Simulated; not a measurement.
# CdCo3NNi, r2SCANh: a self-consistent calculation at fixed positions

Program: an electronic-structure code (development build), plane waves with its own PAW datasets. The cell is a crystal's, with a point defect. It was generated, and needn't be a real material.

## Input

Lengths are in Å, energies in eV and positions fractional. Keys for the starting density, mixing and convergence are left out.

```yaml
crystal:
  lattice:
    - [4.07312, -0.010885, 0.008516]
    - [-0.010885, 4.085736, 0.013717]
    - [0.008516, 0.013717, 4.02117]
  atoms:
    - { symbol: Cd, position: [0.997197, 0.007785, 0.997218] }
    - { symbol: Co, position: [0.001564, 0.50408, 0.508024] }
    - { symbol: Co, position: [0.50633, 0.997238, 0.504524] }
    - { symbol: Co, position: [0.492794, 0.497849, 0.005679] }
    - { symbol: "N", position: [0.506164, 0.502722, 0.495936] }
    - { symbol: Ni, position: [0.500854, 0.012441, 0.994381] }
kpoints:
  mp_grid: { grid: [3, 3, 3], shift: [0, 0, 0] }
magnetization:
  spin_polarized: false
scf:
  occupations: { method: fermi_dirac }
hamiltonian:
  pseudopotentials: { kind: paw }
  xc: r2scanh
basis:
  ecutwfc: 500
```

## Result

The hybrid ran on the mesh above. Its free energy and density were then corrected to a 5×5×5 mesh, by adding the change that an r2SCAN run showed between the two meshes.

- Free energy: -29877.8250 eV per cell, -4979.6375 eV per atom (its zero depends on the PAW datasets)
- Valence electrons: 94
- k-points at the start of the run: 14
- Spin: not polarised

Electrons near each atom are the smooth valence density's integral over a sphere (radii in Å: Cd 1.40, Co 1.39, N 1.02, Ni 1.38). The spheres may overlap, only waves up to 11 Å⁻¹ are summed, and the values aren't ionic charges.

| Atom | Electrons |
|---|---|
| Cd 1 | 19.55 |
| Co 2 | 16.56 |
| Co 3 | 17.48 |
| Co 4 | 17.43 |
| N 5 | 4.90 |
| Ni 6 | 20.14 |

Long-wave Fourier components of the smooth valence density, as its integral over the cell times exp(-iG·r), in electrons:

| h k l | d, Å | Re | Im |
|---|---|---|---|
| 0 1 0 | 4.086 | 12.9 | -1.48 |
| 1 0 0 | 4.073 | -17.7 | 0.30 |
| 0 0 1 | 4.021 | 12.9 | 1.33 |
| 1 -1 0 | 2.892 | -9.51 | 0.73 |
| 1 1 0 | 2.877 | -9.50 | 1.97 |
| 0 1 1 | 2.876 | 17.2 | -1.48 |
| 1 0 1 | 2.868 | -9.53 | -0.20 |
| 0 1 -1 | 2.856 | 17.1 | -3.39 |
| 1 0 -1 | 2.856 | -9.46 | -1.31 |
| 1 -1 -1 | 2.350 | 29.1 | 1.37 |
| 1 1 1 | 2.348 | 29.1 | -0.73 |
| 1 -1 1 | 2.346 | 29.1 | -1.74 |
| 1 1 -1 | 2.331 | 29.0 | 2.36 |
| 0 2 0 | 2.043 | 51.4 | -2.55 |

This state isn't known to be the ground state.
